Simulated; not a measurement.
# Ba2Cl2Co2Sb2, r2SCAN: a self-consistent calculation at fixed positions

Program: an electronic-structure code (development build), plane waves with its own PAW datasets. The cell is a known structure type with other elements put in, then strained and with its atoms displaced. It was generated, and needn't be a real material.

## Input

Lengths are in Å, energies in eV and positions fractional. Keys for the starting density, mixing and convergence are left out.

```yaml
crystal:
  lattice:
    - [4.487602, 0.111355, 0.077036]
    - [0.111355, 4.496474, 0.01477]
    - [0.169731, 0.032541, 9.725382]
  atoms:
    - { symbol: Ba, position: [0.752063, 0.761275, 0.347548] }
    - { symbol: Ba, position: [0.228782, 0.239628, 0.655486] }
    - { symbol: Cl, position: [0.287044, 0.730972, 0.477729] }
    - { symbol: Cl, position: [0.744225, 0.231758, 0.503619] }
    - { symbol: Co, position: [0.25234, 0.748542, 0.989122] }
    - { symbol: Co, position: [0.723279, 0.230753, 0.991652] }
    - { symbol: Sb, position: [0.262849, 0.258942, 0.146941] }
    - { symbol: Sb, position: [0.726253, 0.774576, 0.827699] }
kpoints:
  mp_grid: { grid: [4, 4, 2], shift: [0.5, 0.5, 0.5] }
magnetization:
  spin_polarized: false
scf:
  occupations: { method: fermi_dirac }
  lower_state_search: "off"
hamiltonian:
  pseudopotentials: { kind: paw }
  xc: r2scan
basis:
  ecutwfc: 500
```

## Result

- Free energy: -37362.4265 eV per cell, -4670.3033 eV per atom (its zero depends on the PAW datasets)
- Energy extrapolated to zero smearing: -37362.3214 eV per cell
- Valence electrons: 98
- k-points at the start of the run: 16
- Spin: not polarised

Electrons near each atom are the smooth valence density's integral over a sphere (radii in Å: Ba 1.40, Cl 1.28, Co 1.39, Sb 1.40). The spheres may overlap, only waves up to 11 Å⁻¹ are summed, and the values aren't ionic charges.

| Atom | Electrons |
|---|---|
| Ba 1 | 7.62 |
| Ba 2 | 7.49 |
| Cl 3 | 6.54 |
| Cl 4 | 6.50 |
| Co 5 | 16.27 |
| Co 6 | 16.31 |
| Sb 7 | 13.15 |
| Sb 8 | 13.18 |

Long-wave Fourier components of the smooth valence density, as its integral over the cell times exp(-iG·r), in electrons:

| h k l | d, Å | Re | Im |
|---|---|---|---|
| 0 0 1 | 9.721 | 25.1 | 2.53 |
| 0 0 2 | 4.861 | 25.9 | 3.37 |
| 0 1 0 | 4.492 | 3.57 | 0.02 |
| 1 0 0 | 4.481 | -5.86 | -0.07 |
| 1 0 1 | 4.124 | -13.3 | -2.21 |
| 0 1 1 | 4.086 | -7.44 | 0.66 |
| 0 1 -1 | 4.070 | 10.7 | -3.62 |
| 1 0 -1 | 4.018 | 7.10 | -1.77 |
| 1 0 2 | 3.353 | -25.9 | -3.90 |
| 0 1 2 | 3.308 | -25.7 | -0.91 |
| 0 1 -2 | 3.290 | 26.8 | -4.43 |
| 1 1 0 | 3.254 | 6.78 | 4.73 |
| 0 0 3 | 3.240 | 7.53 | -1.30 |
| 1 0 -2 | 3.240 | 19.7 | -1.06 |

This state isn't known to be the ground state.
